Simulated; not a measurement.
# I2O4Sr2Bi2, a composed functional: a self-consistent calculation at fixed positions

Program: an electronic-structure code (development build), plane waves with its own PAW datasets. The cell is a known structure type with other elements put in, at an estimated volume, with no exact symmetry. It was generated, and needn't be a real material.

## Input

Lengths are in Å, energies in eV and positions fractional. Keys for the starting density, mixing and convergence are left out.

```yaml
crystal:
  lattice:
    - [5.77696107, -0.03050499, 0.00232683]
    - [2.92363463, -6.87812352, 0.07166399]
    - [-0.00227215, 0.05976049, -5.73865745]
  atoms:
    - { symbol: I, position: [0.724648, 0.501542, 0.745784] }
    - { symbol: I, position: [0.244273, 0.481226, 0.264542] }
    - { symbol: O, position: [0.216808, 0.018528, 0.008137] }
    - { symbol: O, position: [0.726145, 0.015397, 0.513978] }
    - { symbol: O, position: [0.757641, 0.990721, 0.984034] }
    - { symbol: O, position: [0.23768, 0.003462, 0.512075] }
    - { symbol: Sr, position: [0.403459, 0.200629, 0.753433] }
    - { symbol: Sr, position: [0.591337, 0.822414, 0.248765] }
    - { symbol: Bi, position: [0.068635, 0.848332, 0.736826] }
    - { symbol: Bi, position: [0.920614, 0.146287, 0.252443] }
kpoints:
  mp_grid: { grid: [4, 3, 3], shift: [0.0, 0.5, 0.0] }
magnetization:
  spin_polarized: false
scf:
  occupations: { method: fermi_dirac }
  lower_state_search: "off"
hamiltonian:
  pseudopotentials: { kind: paw }
  xc: { exchange: r2scan, correlation: pbesol }
basis:
  ecutwfc: 500
```

## Result

- Free energy: -49340.4839 eV per cell, -4934.0484 eV per atom (its zero depends on the PAW datasets)
- Energy extrapolated to zero smearing: -49340.4839 eV per cell
- Valence electrons: 108
- k-points at the start of the run: 19
- Spin: not polarised

Electrons near each atom are the smooth valence density's integral over a sphere (radii in Å: I 1.40, O 0.95, Sr 1.40, Bi 1.40). The spheres may overlap, only waves up to 11 Å⁻¹ are summed, and the values aren't ionic charges.

| Atom | Electrons |
|---|---|
| I 1 | 15.17 |
| I 2 | 15.17 |
| O 3 | 5.72 |
| O 4 | 5.72 |
| O 5 | 5.72 |
| O 6 | 5.71 |
| Sr 7 | 8.14 |
| Sr 8 | 8.09 |
| Bi 9 | 12.68 |
| Bi 10 | 12.71 |

Long-wave Fourier components of the smooth valence density, as its integral over the cell times exp(-iG·r), in electrons:

| h k l | d, Å | Re | Im |
|---|---|---|---|
| 0 1 0 | 6.862 | 14.1 | -2.90 |
| 0 0 1 | 5.738 | -2.66 | 1.26 |
| 1 1 0 | 5.344 | 8.96 | 1.76 |
| 1 0 0 | 5.305 | 7.80 | 0.43 |
| 0 1 -1 | 4.447 | 7.58 | -0.01 |
| 0 1 1 | 4.357 | -5.54 | -0.37 |
| 1 1 -1 | 3.928 | -8.25 | -4.65 |
| 1 0 1 | 3.909 | -8.99 | -0.95 |
| 1 1 1 | 3.894 | 7.27 | 2.49 |
| 1 0 -1 | 3.881 | 10.4 | 3.23 |
| 1 2 0 | 3.604 | 6.58 | 0.17 |
| 1 -1 0 | 3.568 | 9.42 | 0.51 |
| 0 2 0 | 3.431 | 28.7 | 1.63 |
| 1 2 -1 | 3.075 | 45.1 | 4.25 |

This state isn't known to be the ground state.
